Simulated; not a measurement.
# O8As2Eu2, revPBE: a self-consistent calculation at fixed positions

Program: an electronic-structure code (development build), plane waves with its own PAW datasets. The cell is a known structure type with other elements put in, at an estimated volume. It was generated, and needn't be a real material.

## Input

Lengths are in Å, energies in eV and positions fractional. Keys for the starting density, mixing and convergence are left out.

```yaml
crystal:
  lattice:
    - [0.0, 4.795191, 0.0]
    - [4.795191, 0.0, 0.0]
    - [2.397596, 2.397596, -5.474124]
  atoms:
    - { symbol: O, position: [0.17, 0.8473, 0.8384] }
    - { symbol: O, position: [0.3473, 0.9916, 0.3384] }
    - { symbol: O, position: [0.4916, 0.3143, 0.8384] }
    - { symbol: O, position: [0.8143, 0.67, 0.3384] }
    - { symbol: O, position: [0.83, 0.1527, 0.1616] }
    - { symbol: O, position: [0.6527, 0.0084, 0.6616] }
    - { symbol: O, position: [0.5084, 0.6857, 0.1616] }
    - { symbol: O, position: [0.1857, 0.33, 0.6616] }
    - { symbol: As, position: [0.375, 0.125, 0.75] }
    - { symbol: As, position: [0.625, 0.875, 0.25] }
    - { symbol: Eu, position: [0.875, 0.625, 0.75] }
    - { symbol: Eu, position: [0.125, 0.375, 0.25] }
kpoints:
  mp_grid: { grid: [4, 4, 4], shift: [0.0, 0.0, 0.0] }
magnetization:
  spin_polarized: false
scf:
  occupations: { method: gaussian, width: 0.1026 }
  lower_state_search: "off"
hamiltonian:
  pseudopotentials: { kind: paw }
  xc: revpbe
basis:
  ecutwfc: 420
```

## Result

- Free energy: -31786.9429 eV per cell, -2648.9119 eV per atom (its zero depends on the PAW datasets)
- Energy extrapolated to zero smearing: -31786.7128 eV per cell
- Valence electrons: 112
- k-points at the start of the run: 14
- Spin: not polarised

Electrons near each atom are the smooth valence density's integral over a sphere (radii in Å: O 0.95, As 1.40, Eu 1.40). The spheres may overlap, only waves up to 11 Å⁻¹ are summed, and the values aren't ionic charges.

| Atom | Electrons |
|---|---|
| O 1 | 6.31 |
| O 2 | 6.31 |
| O 3 | 6.31 |
| O 4 | 6.31 |
| O 5 | 6.31 |
| O 6 | 6.31 |
| O 7 | 6.31 |
| O 8 | 6.31 |
| As 9 | 21.81 |
| As 10 | 21.81 |
| Eu 11 | 15.09 |
| Eu 12 | 15.09 |

Long-wave Fourier components of the smooth valence density, as its integral over the cell times exp(-iG·r), in electrons:

| h k l | d, Å | Re | Im |
|---|---|---|---|
| 0 1 0 | 4.392 | 6.51 | 0.00 |
| 0 1 1 | 4.392 | 6.51 | 0.00 |
| 1 0 0 | 4.392 | -6.51 | 0.00 |
| 1 0 1 | 4.392 | 6.51 | 0.00 |
| 0 1 -1 | 2.904 | -9.84 | 0.00 |
| 1 0 -1 | 2.904 | -9.84 | 0.00 |
| 0 1 2 | 2.904 | -9.84 | 0.00 |
| 1 0 2 | 2.904 | 9.84 | 0.00 |
| 1 1 0 | 2.882 | -39.3 | 0.00 |
| 1 1 2 | 2.882 | 39.3 | 0.00 |
| 1 -1 1 | 2.882 | 39.3 | 0.00 |
| 1 -1 -1 | 2.882 | -39.3 | 0.00 |
| 0 0 2 | 2.737 | -51.7 | 0.00 |
| 0 2 1 | 2.398 | 10.1 | 0.00 |

A later search on this cell and these settings reached a state 27 meV per atom lower, so the state above isn't the ground state.
